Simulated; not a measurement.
# RbS, r2SCAN: a self-consistent calculation at fixed positions

Program: an electronic-structure code (development build), plane waves with its own PAW datasets. The cell matches entry 9008028 of the Crystallography Open Database, at 1.021 times its volume per atom.

## Input

Lengths are in Å, energies in eV and positions fractional. Keys for the starting density, mixing and convergence are left out.

```yaml
crystal:
  lattice:
    - [0.0, 3.488769, 3.488769]
    - [3.488769, 0.0, 3.488769]
    - [3.488769, 3.488769, 0.0]
  atoms:
    - { symbol: Rb, position: [0.0, 0.0, 0.0] }
    - { symbol: S, position: [0.5, 0.5, 0.5] }
kpoints:
  mp_grid: { grid: [5, 5, 5], shift: [0.0, 0.0, 0.0] }
magnetization:
  spin_polarized: false
scf:
  occupations: { method: fermi_dirac }
  lower_state_search: "off"
hamiltonian:
  pseudopotentials: { kind: paw }
  xc: r2scan
basis:
  ecutwfc: 500
```

## Result

- Free energy: -4184.6422 eV per cell, -2092.3211 eV per atom (its zero depends on the PAW datasets)
- Energy extrapolated to zero smearing: -4184.5397 eV per cell
- Valence electrons: 15
- k-points at the start of the run: 10
- Spin: not polarised

Electrons near each atom are the smooth valence density's integral over a sphere (radii in Å: Rb 1.40, S 1.32). The spheres may overlap, only waves up to 11 Å⁻¹ are summed, and the values aren't ionic charges.

| Atom | Electrons |
|---|---|
| Rb 1 | 7.45 |
| S 2 | 5.01 |

Long-wave Fourier components of the smooth valence density, as the integral over the cell of the density times exp(-iG·r), in electrons:

| h k l | d, Å | Re | Im |
|---|---|---|---|
| 0 1 0 | 4.029 | 1.73 | 0.00 |
| 1 0 0 | 4.029 | 1.73 | 0.00 |
| 0 0 1 | 4.029 | 1.73 | 0.00 |
| 1 1 1 | 4.029 | 1.73 | 0.00 |
| 1 1 0 | 3.489 | 8.24 | 0.00 |
| 0 1 1 | 3.489 | 8.24 | 0.00 |
| 1 0 1 | 3.489 | 8.24 | 0.00 |
| 1 -1 0 | 2.467 | 4.71 | 0.00 |
| 0 1 -1 | 2.467 | 4.71 | 0.00 |
| 1 0 -1 | 2.467 | 4.71 | 0.00 |
| 1 2 1 | 2.467 | 4.71 | 0.00 |
| 2 1 1 | 2.467 | 4.71 | 0.00 |
| 1 1 2 | 2.467 | 4.71 | 0.00 |
| 0 2 1 | 2.104 | 1.21 | 0.00 |

This state isn't known to be the ground state.
